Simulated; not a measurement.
# Cu2Yb2As4, r2SCAN: a self-consistent calculation at fixed positions

Program: an electronic-structure code (development build), plane waves with its own PAW datasets. The cell is strained, with displaced atoms. It was generated, and needn't be a real material.

## Input

Lengths are in Å, energies in eV and positions fractional. Keys for the starting density, mixing and convergence are left out.

```yaml
crystal:
  lattice:
    - [3.963888, 0.068774, 0.098414]
    - [0.068774, 4.015225, 0.02349]
    - [0.249569, 0.059569, 9.62234]
  atoms:
    - { symbol: Cu, position: [0.710933, 0.245757, 0.503368] }
    - { symbol: Cu, position: [0.225716, 0.724956, 0.498994] }
    - { symbol: Yb, position: [0.191668, 0.256343, 0.229494] }
    - { symbol: Yb, position: [0.717092, 0.762875, 0.762515] }
    - { symbol: As, position: [0.771089, 0.236475, 0.990701] }
    - { symbol: As, position: [0.211605, 0.785876, 0.99573] }
    - { symbol: As, position: [0.746989, 0.798123, 0.324057] }
    - { symbol: As, position: [0.208609, 0.301631, 0.652835] }
kpoints:
  mp_grid: { grid: [5, 5, 2], shift: [0.5, 0.0, 0.5] }
magnetization:
  spin_polarized: false
scf:
  occupations: { method: fermi_dirac }
  lower_state_search: standard
hamiltonian:
  pseudopotentials: { kind: paw }
  xc: r2scan
basis:
  ecutwfc: 500
```

## Result

- Free energy: -60338.2342 eV per cell, -7542.2793 eV per atom (its zero depends on the PAW datasets)
- Energy extrapolated to zero smearing: -60338.1120 eV per cell
- Valence electrons: 146
- k-points at the start of the run: 25
- Spin: not polarised

Electrons near each atom are the smooth valence density's integral over a sphere (radii in Å: Cu 1.40, Yb 1.40, As 1.40). The spheres may overlap, only waves up to 11 Å⁻¹ are summed, and the values aren't ionic charges.

| Atom | Electrons |
|---|---|
| Cu 1 | 18.60 |
| Cu 2 | 18.64 |
| Yb 3 | 22.08 |
| Yb 4 | 22.07 |
| As 5 | 14.07 |
| As 6 | 14.09 |
| As 7 | 14.23 |
| As 8 | 14.36 |

Long-wave Fourier components of the smooth valence density, as the integral over the cell of the density times exp(-iG·r), in electrons:

| h k l | d, Å | Re | Im |
|---|---|---|---|
| 0 0 1 | 9.613 | -18.2 | 0.54 |
| 0 0 2 | 4.806 | 7.58 | -2.08 |
| 0 1 0 | 4.013 | 2.05 | -0.41 |
| 1 0 0 | 3.958 | 8.59 | 1.20 |
| 1 0 1 | 3.727 | -11.8 | -6.72 |
| 0 1 1 | 3.718 | -10.8 | -3.35 |
| 0 1 -1 | 3.689 | 23.0 | 4.04 |
| 1 0 -1 | 3.597 | 20.7 | 8.41 |
| 0 0 3 | 3.204 | 0.72 | 7.12 |
| 1 0 2 | 3.134 | -25.0 | -8.26 |
| 0 1 2 | 3.097 | -24.3 | 2.96 |
| 0 1 -2 | 3.064 | 23.7 | -9.22 |
| 1 0 -2 | 2.983 | 22.6 | 0.30 |
| 1 1 0 | 2.867 | -3.19 | 4.15 |

This state isn't known to be the ground state.
